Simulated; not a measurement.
# K2Cl2O6, revPBE: a self-consistent calculation at fixed positions

Program: an electronic-structure code (development build), plane waves with its own PAW datasets. The cell is strained, with displaced atoms. It was generated, and needn't be a real material.

## Input

Lengths are in Å, energies in eV and positions fractional. Keys for the starting density, mixing and convergence are left out.

```yaml
crystal:
  lattice:
    - [4.681796, -0.028628, 0.174196]
    - [-0.034428, 5.675248, 0.094366]
    - [2.4689, 0.098504, 6.650046]
  atoms:
    - { symbol: K, position: [0.638923, 0.233716, 0.702777] }
    - { symbol: K, position: [0.363171, 0.762215, 0.280932] }
    - { symbol: Cl, position: [0.957682, 0.247634, 0.190259] }
    - { symbol: Cl, position: [0.079225, 0.72019, 0.826066] }
    - { symbol: O, position: [0.274322, 0.258239, 0.113667] }
    - { symbol: O, position: [0.710778, 0.730874, 0.868843] }
    - { symbol: O, position: [0.83263, 0.46332, 0.297427] }
    - { symbol: O, position: [0.182284, 0.968785, 0.688019] }
    - { symbol: O, position: [0.165154, 0.525337, 0.686866] }
    - { symbol: O, position: [0.81763, 0.007251, 0.303651] }
kpoints:
  mp_grid: { grid: [4, 3, 3], shift: [0.0, 0.5, 0.5] }
magnetization:
  spin_polarized: false
scf:
  occupations: { method: fermi_dirac, width: 0.0163 }
  lower_state_search: "off"
hamiltonian:
  pseudopotentials: { kind: paw }
  xc: revpbe
basis:
  ecutwfc: 420
```

## Result

- Free energy: -8648.8237 eV per cell, -864.8824 eV per atom (its zero depends on the PAW datasets)
- Energy extrapolated to zero smearing: -8648.8237 eV per cell
- Valence electrons: 68
- k-points at the start of the run: 19
- Spin: not polarised

Electrons near each atom are the smooth valence density's integral over a sphere (radii in Å: K 1.40, Cl 1.28, O 0.95). The spheres may overlap, only waves up to 11 Å⁻¹ are summed, and the values aren't ionic charges.

| Atom | Electrons |
|---|---|
| K 1 | 7.84 |
| K 2 | 7.84 |
| Cl 3 | 9.51 |
| Cl 4 | 8.07 |
| O 5 | 6.11 |
| O 6 | 5.67 |
| O 7 | 5.93 |
| O 8 | 5.66 |
| O 9 | 5.92 |
| O 10 | 5.78 |

Long-wave Fourier components of the smooth valence density, as the integral over the cell of the density times exp(-iG·r), in electrons:

| h k l | d, Å | Re | Im |
|---|---|---|---|
| 0 0 1 | 6.551 | 1.32 | -0.28 |
| 0 1 0 | 5.672 | -0.36 | 0.35 |
| 1 0 1 | 4.487 | 4.68 | -1.76 |
| 0 1 1 | 4.363 | -7.57 | -0.76 |
| 1 0 0 | 4.327 | 7.51 | -0.77 |
| 0 1 -1 | 4.217 | 4.43 | 1.20 |
| 1 -1 1 | 3.521 | 22.4 | -0.82 |
| 1 1 1 | 3.517 | -21.8 | -1.11 |
| 1 -1 0 | 3.481 | -6.56 | 1.02 |
| 1 1 0 | 3.402 | 2.81 | -0.52 |
| 1 0 2 | 3.287 | -18.3 | -1.35 |
| 0 0 2 | 3.275 | -27.9 | -1.67 |
| 1 0 -1 | 3.105 | -3.40 | 0.08 |
| 0 1 2 | 2.880 | -16.2 | -1.52 |

This state isn't known to be the ground state.
